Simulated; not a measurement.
# PtCl3, PBE: a self-consistent calculation at fixed positions

Program: an electronic-structure code (development build), plane waves with its own PAW datasets. The system is an isolated atom, molecule or cluster in a periodic box.

## Input

Lengths are in Å, energies in eV and positions fractional. Keys for the starting density, mixing and convergence are left out.

```yaml
crystal:
  lattice:
    - [13.311083, 0.0, 0.0]
    - [0.0, 13.311083, 0.0]
    - [0.0, 0.0, 13.311083]
  atoms:
    - { symbol: Pt, position: [0.5, 0.5, 0.5], spin: 1.0 }
    - { symbol: Cl, position: [0.658515384, 0.5, 0.565120785] }
    - { symbol: Cl, position: [0.420742308, 0.63727835, 0.565120785] }
    - { symbol: Cl, position: [0.420742308, 0.36272165, 0.565120785] }
kpoints:
  mp_grid: { grid: [1, 1, 1], shift: [0.0, 0.0, 0.0] }
magnetization:
  spin_polarized: true
scf:
  occupations: { method: gaussian, width: 0.0997 }
hamiltonian:
  pseudopotentials: { kind: paw }
  xc: pbe
basis:
  ecutwfc: 420
```

## Result

- Free energy: -15760.6236 eV per cell, -3940.1559 eV per atom (its zero depends on the PAW datasets)
- Energy extrapolated to zero smearing: -15760.5955 eV per cell
- Valence electrons: 39
- k-points at the start of the run: 1
- Spin: collinear
- Total spin moment of the cell: about 1.0 μB

Electrons near each atom are the smooth valence density's integral over a sphere (radii in Å: Pt 1.40, Cl 1.28). The spheres may overlap, only waves up to 11 Å⁻¹ are summed, and the values aren't ionic charges. The spin moments are the program's own, from other spheres that don't overlap.

| Atom | Electrons | Spin moment, μB |
|---|---|---|
| Pt 1 | 16.81 | 0.44 |
| Cl 2 | 6.14 | 0.10 |
| Cl 3 | 6.14 | 0.10 |
| Cl 4 | 6.14 | 0.10 |

Long-wave Fourier components of the smooth valence density, as its integral over the cell times exp(-iG·r), in electrons:

| h k l | d, Å | Re | Im |
|---|---|---|---|
| 0 0 1 | 13.311 | -36.0 | 8.15 |
| 0 1 0 | 13.311 | -32.9 | 0.00 |
| 1 0 0 | 13.311 | -32.9 | -0.78 |
| 0 1 1 | 9.412 | 30.6 | -6.05 |
| 0 1 -1 | 9.412 | 30.6 | 6.05 |
| 1 0 1 | 9.412 | 30.9 | -5.36 |
| 1 0 -1 | 9.412 | 30.3 | 6.74 |
| 1 1 0 | 9.412 | 27.8 | -1.41 |
| 1 -1 0 | 9.412 | 27.8 | -1.41 |
| 1 1 1 | 7.685 | -25.6 | 5.55 |
| 1 1 -1 | 7.685 | -26.6 | -3.05 |
| 1 -1 1 | 7.685 | -25.6 | 5.55 |
| 1 -1 -1 | 7.685 | -26.6 | -3.05 |
| 0 0 2 | 6.655 | 28.3 | -13.3 |

This state isn't known to be the ground state.
